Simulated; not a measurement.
# Sb2Cl10, r2SCAN: a self-consistent calculation at fixed positions

Program: an electronic-structure code (development build), plane waves with its own PAW datasets. The cell is disordered. It was generated, and needn't be a real material.

## Input

Lengths are in Å, energies in eV and positions fractional. Keys for the starting density, mixing and convergence are left out.

```yaml
crystal:
  lattice:
    - [7.397464, 0.202348, 0.283958]
    - [-0.241806, 7.644684, -0.300862]
    - [-1.115446, 0.242187, 7.046626]
  atoms:
    - { symbol: Sb, position: [0.309623, 0.798729, 0.385216] }
    - { symbol: Sb, position: [0.444246, 0.109607, 0.018632] }
    - { symbol: Cl, position: [0.63289, 0.739872, 0.8491] }
    - { symbol: Cl, position: [0.984032, 0.158146, 0.530095] }
    - { symbol: Cl, position: [0.788243, 0.356785, 0.862198] }
    - { symbol: Cl, position: [0.915422, 0.028595, 0.109501] }
    - { symbol: Cl, position: [0.115721, 0.421983, 0.180707] }
    - { symbol: Cl, position: [0.595126, 0.504548, 0.205331] }
    - { symbol: Cl, position: [0.921701, 0.563908, 0.520788] }
    - { symbol: Cl, position: [0.111126, 0.844293, 0.796769] }
    - { symbol: Cl, position: [0.297282, 0.478491, 0.768636] }
    - { symbol: Cl, position: [0.458974, 0.220175, 0.48866] }
kpoints:
  mp_grid: { grid: [3, 3, 3], shift: [0.5, 0.0, 0.5] }
magnetization:
  spin_polarized: false
scf:
  occupations: { method: cold, width: 0.2391 }
  lower_state_search: "off"
hamiltonian:
  pseudopotentials: { kind: paw }
  xc: r2scan
basis:
  ecutwfc: 500
```

## Result

- Free energy: -23826.2966 eV per cell, -1985.5247 eV per atom (its zero depends on the PAW datasets)
- Energy extrapolated to zero smearing: -23826.2904 eV per cell
- Valence electrons: 100
- k-points at the start of the run: 14
- Spin: not polarised

Electrons near each atom are the smooth valence density's integral over a sphere (radii in Å: Sb 1.40, Cl 1.28). The spheres may overlap, only waves up to 11 Å⁻¹ are summed, and the values aren't ionic charges.

| Atom | Electrons |
|---|---|
| Sb 1 | 12.42 |
| Sb 2 | 12.41 |
| Cl 3 | 5.93 |
| Cl 4 | 5.88 |
| Cl 5 | 5.88 |
| Cl 6 | 5.93 |
| Cl 7 | 5.93 |
| Cl 8 | 5.93 |
| Cl 9 | 5.87 |
| Cl 10 | 5.92 |
| Cl 11 | 5.91 |
| Cl 12 | 5.95 |

Long-wave Fourier components of the smooth valence density, as the integral over the cell of the density times exp(-iG·r), in electrons:

| h k l | d, Å | Re | Im |
|---|---|---|---|
| 0 1 0 | 7.654 | 0.27 | -3.03 |
| 1 0 0 | 7.354 | -6.26 | -11.4 |
| 0 0 1 | 7.089 | 3.98 | -2.24 |
| 1 0 -1 | 5.432 | -3.18 | 4.09 |
| 1 -1 0 | 5.319 | -10.2 | -7.75 |
| 1 1 0 | 5.288 | 3.65 | -4.64 |
| 0 1 -1 | 5.203 | 6.76 | -5.39 |
| 0 1 1 | 5.199 | 4.76 | -10.6 |
| 1 0 1 | 4.829 | -13.9 | 12.0 |
| 1 -1 -1 | 4.438 | 4.31 | -6.26 |
| 1 1 -1 | 4.422 | -4.49 | 7.62 |
| 1 -1 1 | 4.092 | 7.32 | 2.03 |
| 1 1 1 | 4.076 | -12.0 | 3.85 |
| 0 2 0 | 3.827 | -0.89 | -2.05 |

This state isn't known to be the ground state.
